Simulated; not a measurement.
# Au2Sr2Sb2, LDA with spin-orbit coupling: a self-consistent calculation at fixed positions

Program: an electronic-structure code (development build), plane waves with its own PAW datasets. The cell matches entry 1510286 of the Crystallography Open Database, at 1.045 times its volume per atom.

## Input

Lengths are in Å, energies in eV and positions fractional. Keys for the starting density, mixing and convergence are left out.

```yaml
crystal:
  lattice:
    - [2.370766, 4.106287, 0.0]
    - [-2.370766, 4.106287, 0.0]
    - [0.0, 0.0, 8.825421]
  atoms:
    - { symbol: Au, position: [0.0, 0.0, 0.0] }
    - { symbol: Au, position: [0.0, 0.0, 0.5] }
    - { symbol: Sr, position: [0.3333, 0.3334, 0.25] }
    - { symbol: Sr, position: [0.6666, 0.6667, 0.75] }
    - { symbol: Sb, position: [0.3333, 0.3334, 0.75] }
    - { symbol: Sb, position: [0.6666, 0.6667, 0.25] }
kpoints:
  mp_grid: { grid: [5, 5, 2], shift: [0.0, 0.0, 0.0] }
magnetization:
  noncollinear: true
  spin_orbit: true
scf:
  occupations: { method: fermi_dirac, width: 0.0978 }
hamiltonian:
  pseudopotentials: { kind: paw_fr }
  xc: lda
basis:
  ecutwfc: 420
```

## Result

- Free energy: -45366.2543 eV per cell, -7561.0424 eV per atom (its zero depends on the PAW datasets)
- Energy extrapolated to zero smearing: -45366.1915 eV per cell
- Valence electrons: 88
- k-points at the start of the run: 18
- Spin: spinor wavefunctions, with every site's spin moment under 0.01 μB

Electrons near each atom are the smooth valence density's integral over a sphere (radii in Å: Au 1.40, Sr 1.40, Sb 1.40). The spheres may overlap, only waves up to 11 Å⁻¹ are summed, and the values aren't ionic charges.

| Atom | Electrons |
|---|---|
| Au 1 | 17.64 |
| Au 2 | 17.64 |
| Sr 3 | 8.29 |
| Sr 4 | 8.29 |
| Sb 5 | 13.25 |
| Sb 6 | 13.25 |

Long-wave Fourier components of the smooth valence density, as its integral over the cell times exp(-iG·r), in electrons:

| h k l | d, Å | Re | Im |
|---|---|---|---|
| 0 0 2 | 4.413 | -6.22 | 0.00 |
| 0 1 0 | 4.106 | 11.9 | 0.01 |
| 1 0 0 | 4.106 | 11.9 | -0.01 |
| 1 1 0 | 4.106 | 11.9 | 0.00 |
| 0 1 1 | 3.723 | 8.08 | 0.00 |
| 0 1 -1 | 3.723 | -8.08 | 0.00 |
| 1 0 1 | 3.723 | 8.08 | 0.00 |
| 1 0 -1 | 3.723 | -8.08 | 0.00 |
| 1 1 1 | 3.723 | -8.08 | 0.00 |
| 1 1 -1 | 3.723 | 8.08 | 0.00 |
| 0 1 2 | 3.006 | 37.0 | 0.00 |
| 0 1 -2 | 3.006 | 37.0 | 0.00 |
| 1 0 2 | 3.006 | 37.0 | 0.00 |
| 1 0 -2 | 3.006 | 37.0 | 0.00 |

This state isn't known to be the ground state.
